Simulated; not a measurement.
# B2Y2Au2, a composed functional: a self-consistent calculation at fixed positions

Program: an electronic-structure code (development build), plane waves with its own PAW datasets. The cell is a known structure type with other elements put in, at an estimated volume. It was generated, and needn't be a real material.

## Input

Lengths are in Å, energies in eV and positions fractional. Keys for the starting density, mixing and convergence are left out.

```yaml
crystal:
  lattice:
    - [4.075228, 0.0, 0.0]
    - [-2.037614, 3.529254, 0.0]
    - [0.0, 0.0, 7.171566]
  atoms:
    - { symbol: B, position: [0.3333, 0.6667, 0.775] }
    - { symbol: B, position: [0.6666, 0.3333, 0.275] }
    - { symbol: "Y", position: [0.0, 0.0, 0.0] }
    - { symbol: "Y", position: [0.0, 0.0, 0.5] }
    - { symbol: Au, position: [0.3333, 0.6667, 0.234] }
    - { symbol: Au, position: [0.6666, 0.3333, 0.734] }
kpoints:
  mp_grid: { grid: [3, 3, 2], shift: [0, 0, 0] }
magnetization:
  spin_polarized: false
scf:
  occupations: { method: fermi_dirac }
hamiltonian:
  pseudopotentials: { kind: paw }
  xc:
    exchange: pbe
    correlation: pbe
    exx: { coeff: 0.297, omega: 0.202 }
basis:
  ecutwfc: 420
```

## Result

The hybrid ran on the mesh above. Its free energy and density were then corrected to a 5×5×3 mesh, by adding the change that a PBE run showed between the two meshes.

- Free energy: -34322.3948 eV per cell, -5720.3991 eV per atom (its zero depends on the PAW datasets)
- Valence electrons: 66
- k-points at the start of the run: 8
- Spin: not polarised

Electrons near each atom are the smooth valence density's integral over a sphere (radii in Å: B 1.15, Y 1.40, Au 1.40). The spheres may overlap, only waves up to 11 Å⁻¹ are summed, and the values aren't ionic charges.

| Atom | Electrons |
|---|---|
| B 1 | 2.52 |
| B 2 | 2.52 |
| Y 3 | 8.86 |
| Y 4 | 8.86 |
| Au 5 | 18.16 |
| Au 6 | 18.16 |

Long-wave Fourier components of the smooth valence density, as its integral over the cell times exp(-iG·r), in electrons:

| h k l | d, Å | Re | Im |
|---|---|---|---|
| 0 0 2 | 3.586 | -17.1 | -4.27 |
| 0 1 0 | 3.529 | -2.62 | 0.00 |
| 1 0 0 | 3.529 | -2.63 | 0.00 |
| 1 -1 0 | 3.529 | -2.63 | 0.00 |
| 0 1 1 | 3.167 | 18.6 | 2.58 |
| 0 1 -1 | 3.167 | -18.6 | 2.58 |
| 1 0 1 | 3.167 | -18.6 | -2.59 |
| 1 0 -1 | 3.167 | 18.6 | -2.57 |
| 1 -1 1 | 3.167 | 18.6 | 2.59 |
| 1 -1 -1 | 3.167 | -18.6 | 2.57 |
| 0 1 2 | 2.515 | 18.7 | 1.64 |
| 0 1 -2 | 2.515 | 18.7 | -1.64 |
| 1 0 2 | 2.515 | 18.7 | 1.65 |
| 1 0 -2 | 2.515 | 18.7 | -1.64 |

This state isn't known to be the ground state.
